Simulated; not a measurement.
# N2SiB6, HSE06: a self-consistent calculation at fixed positions

Program: an electronic-structure code (development build), plane waves with its own PAW datasets. The cell is a known structure type with other elements put in, at an estimated volume. It was generated, and needn't be a real material.

## Input

Lengths are in Å, energies in eV and positions fractional. Keys for the starting density, mixing and convergence are left out.

```yaml
crystal:
  lattice:
    - [2.609634, 4.520017, 0.0]
    - [-2.609634, 4.520017, 0.0]
    - [0.0, 0.0, 4.327733]
  atoms:
    - { symbol: "N", position: [0.33333, 0.33334, 0.33] }
    - { symbol: "N", position: [0.66667, 0.66666, 0.67] }
    - { symbol: Si, position: [0.0, 0.0, 0.0] }
    - { symbol: B, position: [0.139, 0.722, 0.799] }
    - { symbol: B, position: [0.139, 0.139, 0.799] }
    - { symbol: B, position: [0.722, 0.139, 0.799] }
    - { symbol: B, position: [0.861, 0.278, 0.201] }
    - { symbol: B, position: [0.278, 0.861, 0.201] }
    - { symbol: B, position: [0.861, 0.861, 0.201] }
kpoints:
  mp_grid: { grid: [2, 2, 3], shift: [0, 0, 0] }
magnetization:
  spin_polarized: false
scf:
  occupations: { method: fermi_dirac }
hamiltonian:
  pseudopotentials: { kind: paw }
  xc: hse06
basis:
  ecutwfc: 420
```

## Result

The hybrid ran on the mesh above. Its free energy and density were then corrected to a 4×4×4 mesh, by adding the change that a PBE run showed between the two meshes.

- Free energy: -2292.2962 eV per cell, -254.6996 eV per atom (its zero depends on the PAW datasets)
- Valence electrons: 32
- k-points at the start of the run: 4
- Spin: not polarised

Electrons near each atom are the smooth valence density's integral over a sphere (radii in Å: N 1.02, Si 1.40, B 1.15). The spheres may overlap, only waves up to 11 Å⁻¹ are summed, and the values aren't ionic charges.

| Atom | Electrons |
|---|---|
| N 1 | 4.16 |
| N 2 | 4.16 |
| Si 3 | 8.27 |
| B 4 | 2.79 |
| B 5 | 2.79 |
| B 6 | 2.79 |
| B 7 | 2.79 |
| B 8 | 2.79 |
| B 9 | 2.79 |

Long-wave Fourier components of the smooth valence density, as its integral over the cell times exp(-iG·r), in electrons:

| h k l | d, Å | Re | Im |
|---|---|---|---|
| 0 1 0 | 4.520 | 2.94 | 0.00 |
| 1 0 0 | 4.520 | 2.94 | 0.00 |
| 1 1 0 | 4.520 | 2.94 | 0.00 |
| 0 0 1 | 4.328 | 2.17 | 0.00 |
| 0 1 1 | 3.126 | 0.31 | 0.00 |
| 0 1 -1 | 3.126 | 8.04 | 0.00 |
| 1 0 1 | 3.126 | 0.31 | 0.00 |
| 1 0 -1 | 3.126 | 8.04 | 0.00 |
| 1 1 1 | 3.126 | 8.04 | 0.00 |
| 1 1 -1 | 3.126 | 0.31 | 0.00 |
| 1 2 0 | 2.610 | 5.40 | 0.00 |
| 1 -1 0 | 2.610 | 5.40 | 0.00 |
| 2 1 0 | 2.610 | 5.40 | 0.00 |
| 0 2 0 | 2.260 | -3.29 | 0.00 |

This state isn't known to be the ground state.
